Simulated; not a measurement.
# Cu2S2, PBE +U: a self-consistent calculation at fixed positions

Program: an electronic-structure code (development build), plane waves with its own PAW datasets. The cell is a known structure type with other elements put in, at an estimated volume. It was generated, and needn't be a real material.

## Input

Lengths are in Å, energies in eV and positions fractional. Keys for the starting density, mixing and convergence are left out.

```yaml
crystal:
  lattice:
    - [2.51534749, 2.51534749, 0.0]
    - [-2.51534749, 2.51534749, 0.0]
    - [0.0, 0.0, 5.03069498]
  atoms:
    - { symbol: Cu, position: [0.0, 0.0, 0.0], spin: 1.0 }
    - { symbol: Cu, position: [0.5, 0.5, 0.5], spin: 1.0 }
    - { symbol: S, position: [0.0, 0.0, 0.5] }
    - { symbol: S, position: [0.5, 0.5, 0.0] }
kpoints:
  mp_grid: { grid: [5, 5, 4], shift: [0.5, 0.5, 0.5] }
magnetization:
  spin_polarized: true
scf:
  occupations: { method: fermi_dirac }
hamiltonian:
  pseudopotentials: { kind: paw }
  xc: pbe
  hubbard:
    projectors: all-electron-ortho-atomic
    sites: [{ species: Cu, l: d, u_eff: 1.57 }]
basis:
  ecutwfc: 420
```

## Result

- Free energy: -15054.1382 eV per cell, -3763.5346 eV per atom (its zero depends on the PAW datasets)
- Energy extrapolated to zero smearing: -15054.0885 eV per cell
- Valence electrons: 50
- k-points at the start of the run: 12
- Spin: collinear, with every site's spin moment under 0.01 μB

Electrons near each atom are the smooth valence density's integral over a sphere (radii in Å: Cu 1.40, S 1.32). The spheres may overlap, only waves up to 11 Å⁻¹ are summed, and the values aren't ionic charges.

| Atom | Electrons |
|---|---|
| Cu 1 | 18.42 |
| Cu 2 | 18.42 |
| S 3 | 5.29 |
| S 4 | 5.29 |

Long-wave Fourier components of the smooth valence density, as its integral over the cell times exp(-iG·r), in electrons:

| h k l | d, Å | Re | Im |
|---|---|---|---|
| 0 1 1 | 2.905 | 23.7 | 0.00 |
| 0 1 -1 | 2.905 | 23.7 | 0.00 |
| 1 0 1 | 2.905 | 23.7 | 0.00 |
| 1 0 -1 | 2.905 | 23.7 | 0.00 |
| 0 0 2 | 2.515 | 30.1 | 0.00 |
| 1 1 0 | 2.515 | 30.1 | 0.00 |
| 1 -1 0 | 2.515 | 30.1 | 0.00 |
| 0 2 0 | 1.779 | 21.4 | 0.00 |
| 1 1 2 | 1.779 | 21.4 | 0.00 |
| 1 1 -2 | 1.779 | 21.4 | 0.00 |
| 1 -1 2 | 1.779 | 21.4 | 0.00 |
| 1 -1 -2 | 1.779 | 21.4 | 0.00 |
| 2 0 0 | 1.779 | 21.4 | 0.00 |
| 0 1 3 | 1.517 | 17.5 | 0.00 |

This state isn't known to be the ground state.
